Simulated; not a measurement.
# Nd2Ga2, PBE: a self-consistent calculation at fixed positions

Program: an electronic-structure code (development build), plane waves with its own PAW datasets. The cell matches entry 2300738 of the Crystallography Open Database, at 0.988 times its volume per atom.

## Input

Lengths are in Å, energies in eV and positions fractional. Keys for the starting density, mixing and convergence are left out.

```yaml
crystal:
  lattice:
    - [2.07171385, 5.99472315, 0.0]
    - [2.07171385, -5.99472315, 0.0]
    - [0.0, 0.0, -4.16583806]
  atoms:
    - { symbol: Nd, position: [0.34524, 0.65476, 0.75], spin: 3.0 }
    - { symbol: Nd, position: [0.65476, 0.34524, 0.25], spin: 3.0 }
    - { symbol: Ga, position: [0.05698, 0.94302, 0.75] }
    - { symbol: Ga, position: [0.94302, 0.05698, 0.25] }
kpoints:
  mp_grid: { grid: [5, 5, 4], shift: [0.5, 0.5, 0.5] }
magnetization:
  spin_polarized: true
scf:
  occupations: { method: cold, width: 0.1007 }
hamiltonian:
  pseudopotentials: { kind: paw }
  xc: pbe
basis:
  ecutwfc: 420
```

## Result

- Free energy: -22229.9141 eV per cell, -5557.4785 eV per atom (its zero depends on the PAW datasets)
- Energy extrapolated to zero smearing: -22229.9142 eV per cell
- Valence electrons: 54
- k-points at the start of the run: 50 (the crystal's symmetry wasn't imposed)
- Spin: collinear
- Total spin moment of the cell: about 7.8 μB

Electrons near each atom are the smooth valence density's integral over a sphere (radii in Å: Nd 1.40, Ga 1.40). The spheres may overlap, only waves up to 11 Å⁻¹ are summed, and the values aren't ionic charges. The spin moments are the program's own, from other spheres that don't overlap.

| Atom | Electrons | Spin moment, μB |
|---|---|---|
| Nd 1 | 11.57 | 3.44 |
| Nd 2 | 11.57 | 3.44 |
| Ga 3 | 12.17 | -0.01 |
| Ga 4 | 12.17 | -0.01 |

Long-wave Fourier components of the smooth valence density, as its integral over the cell times exp(-iG·r), in electrons:

| h k l | d, Å | Re | Im |
|---|---|---|---|
| 1 -1 0 | 5.995 | 9.52 | 0.00 |
| 0 1 0 | 3.916 | 9.63 | 0.00 |
| 1 0 0 | 3.916 | 9.63 | 0.00 |
| 1 -1 1 | 3.421 | -1.29 | 0.00 |
| 1 -1 -1 | 3.421 | 1.29 | 0.00 |
| 2 -2 0 | 2.997 | -7.22 | 0.00 |
| 1 -2 0 | 2.877 | 20.5 | 0.00 |
| 2 -1 0 | 2.877 | 20.5 | 0.00 |
| 0 1 1 | 2.853 | -16.4 | 0.00 |
| 0 1 -1 | 2.853 | 16.4 | 0.00 |
| 1 0 1 | 2.853 | 16.4 | 0.00 |
| 1 0 -1 | 2.853 | -16.4 | 0.00 |
| 2 -2 1 | 2.433 | 22.3 | 0.00 |
| 2 -2 -1 | 2.433 | -22.3 | 0.00 |

This state isn't known to be the ground state. An open f shell has many self-consistent states, and a run often ends in a higher one.
